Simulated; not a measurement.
# PdCl4K2, PBE with spin-orbit coupling: a self-consistent calculation at fixed positions

Program: an electronic-structure code (development build), plane waves with its own PAW datasets. The cell matches entry 1010315 of the Crystallography Open Database, at 1.050 times its volume per atom.

## Input

Lengths are in Å, energies in eV and positions fractional. Keys for the starting density, mixing and convergence are left out.

```yaml
crystal:
  lattice:
    - [7.164439, 0.0, 0.0]
    - [0.0, 7.164439, 0.0]
    - [0.0, 0.0, 4.166553]
  atoms:
    - { symbol: Pd, position: [0.0, 0.0, 0.0], spin: 1, spin_axis: [0.0, 0.0, 1.0] }
    - { symbol: Cl, position: [0.23, 0.23, 0.0] }
    - { symbol: Cl, position: [0.77, 0.23, 0.0] }
    - { symbol: Cl, position: [0.77, 0.77, 0.0] }
    - { symbol: Cl, position: [0.23, 0.77, 0.0] }
    - { symbol: K, position: [0.5, 0.0, 0.5] }
    - { symbol: K, position: [0.0, 0.5, 0.5] }
kpoints:
  mp_grid: { grid: [3, 3, 4], shift: [0.5, 0.5, 0.5] }
magnetization:
  noncollinear: true
  spin_orbit: true
scf:
  occupations: { method: cold, width: 0.0505 }
hamiltonian:
  pseudopotentials: { kind: paw_fr }
  xc: pbe
basis:
  ecutwfc: 420
```

## Result

- Free energy: -14378.3398 eV per cell, -2054.0485 eV per atom (its zero depends on the PAW datasets)
- Energy extrapolated to zero smearing: -14378.3398 eV per cell
- Valence electrons: 64
- k-points at the start of the run: 6
- Spin: spinor wavefunctions, with every site's spin moment under 0.01 μB

Electrons near each atom are the smooth valence density's integral over a sphere (radii in Å: Pd 1.40, Cl 1.28, K 1.40). The spheres may overlap, only waves up to 11 Å⁻¹ are summed, and the values aren't ionic charges.

| Atom | Electrons |
|---|---|
| Pd 1 | 17.34 |
| Cl 2 | 6.23 |
| Cl 3 | 6.23 |
| Cl 4 | 6.23 |
| Cl 5 | 6.23 |
| K 6 | 7.81 |
| K 7 | 7.81 |

Long-wave Fourier components of the smooth valence density, as its integral over the cell times exp(-iG·r), in electrons:

| h k l | d, Å | Re | Im |
|---|---|---|---|
| 0 1 0 | 7.164 | 19.6 | 0.00 |
| 1 0 0 | 7.164 | 19.6 | 0.00 |
| 1 1 0 | 5.066 | 1.53 | 0.00 |
| 1 -1 0 | 5.066 | 1.53 | 0.00 |
| 0 0 1 | 4.167 | 21.1 | 0.00 |
| 0 1 1 | 3.602 | 15.2 | 0.00 |
| 0 1 -1 | 3.602 | 15.2 | 0.00 |
| 1 0 1 | 3.602 | 15.2 | 0.00 |
| 1 0 -1 | 3.602 | 15.2 | 0.00 |
| 0 2 0 | 3.582 | 7.76 | 0.00 |
| 2 0 0 | 3.582 | 7.76 | 0.00 |
| 1 1 1 | 3.218 | 23.0 | 0.00 |
| 1 1 -1 | 3.218 | 23.0 | 0.00 |
| 1 -1 1 | 3.218 | 23.0 | 0.00 |

This state isn't known to be the ground state.
